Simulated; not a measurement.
# O10V4Na2, r2SCAN: a self-consistent calculation at fixed positions

Program: an electronic-structure code (development build), plane waves with its own PAW datasets. The cell is disordered. It was generated, and needn't be a real material.

## Input

Lengths are in Å, energies in eV and positions fractional. Keys for the starting density, mixing and convergence are left out.

```yaml
crystal:
  lattice:
    - [6.198053, 0.404967, 0.001132]
    - [-0.448149, 5.422714, -0.317791]
    - [0.277965, -1.667127, 6.319883]
  atoms:
    - { symbol: O, position: [0.780004, 0.223506, 0.74637] }
    - { symbol: O, position: [0.658067, 0.95492, 0.041547] }
    - { symbol: O, position: [0.66767, 0.963689, 0.535474] }
    - { symbol: O, position: [0.95815, 0.15443, 0.49435] }
    - { symbol: O, position: [0.066607, 0.910069, 0.22371] }
    - { symbol: O, position: [0.166193, 0.115704, 0.659983] }
    - { symbol: V, position: [0.332829, 0.896567, 0.868782] }
    - { symbol: V, position: [0.964512, 0.218178, 0.073321] }
    - { symbol: V, position: [0.923811, 0.642416, 0.904844] }
    - { symbol: V, position: [0.588532, 0.592349, 0.204759] }
    - { symbol: O, position: [0.368483, 0.819348, 0.496479] }
    - { symbol: O, position: [0.780554, 0.987616, 0.288718] }
    - { symbol: O, position: [0.741768, 0.322689, 0.429051] }
    - { symbol: O, position: [0.217558, 0.619033, 0.147667] }
    - { symbol: Na, position: [0.370167, 0.187164, 0.359137] }
    - { symbol: Na, position: [0.991267, 0.68201, 0.471441] }
kpoints:
  mp_grid: { grid: [3, 4, 3], shift: [0.5, 0.0, 0.5] }
magnetization:
  spin_polarized: false
scf:
  occupations: { method: fermi_dirac, width: 0.1086 }
  lower_state_search: "off"
hamiltonian:
  pseudopotentials: { kind: paw }
  xc: r2scan
basis:
  ecutwfc: 500
```

## Result

- Free energy: -20295.1538 eV per cell, -1268.4471 eV per atom (its zero depends on the PAW datasets)
- Energy extrapolated to zero smearing: -20294.8497 eV per cell
- Valence electrons: 130
- k-points at the start of the run: 19
- Spin: not polarised

Electrons near each atom are the smooth valence density's integral over a sphere (radii in Å: O 0.95, V 1.40, Na 1.40). The spheres may overlap, only waves up to 11 Å⁻¹ are summed, and the values aren't ionic charges.

| Atom | Electrons |
|---|---|
| O 1 | 5.38 |
| O 2 | 5.52 |
| O 3 | 5.36 |
| O 4 | 5.40 |
| O 5 | 5.49 |
| O 6 | 5.41 |
| V 7 | 11.53 |
| V 8 | 11.65 |
| V 9 | 11.68 |
| V 10 | 11.57 |
| O 11 | 5.42 |
| O 12 | 5.47 |
| O 13 | 5.47 |
| O 14 | 5.45 |
| Na 15 | 8.34 |
| Na 16 | 8.42 |

Long-wave Fourier components of the smooth valence density, as the integral over the cell of the density times exp(-iG·r), in electrons:

| h k l | d, Å | Re | Im |
|---|---|---|---|
| 0 0 1 | 6.211 | 0.88 | -16.9 |
| 1 0 0 | 6.209 | 15.1 | 9.12 |
| 0 1 0 | 5.176 | 19.0 | 6.57 |
| 0 1 -1 | 4.779 | -7.23 | 2.70 |
| 1 0 1 | 4.439 | 10.6 | 4.77 |
| 1 0 -1 | 4.344 | -0.61 | -4.84 |
| 1 -1 0 | 3.994 | -11.4 | -0.23 |
| 1 1 0 | 3.957 | 5.46 | -12.3 |
| 1 -1 1 | 3.835 | 5.74 | -11.5 |
| 1 1 -1 | 3.742 | -9.12 | 0.69 |
| 0 1 1 | 3.477 | -6.24 | 14.3 |
| 0 1 -2 | 3.130 | 9.92 | 0.77 |
| 0 0 2 | 3.106 | 9.61 | 5.93 |
| 2 0 0 | 3.104 | 1.30 | 10.0 |

This state isn't known to be the ground state.
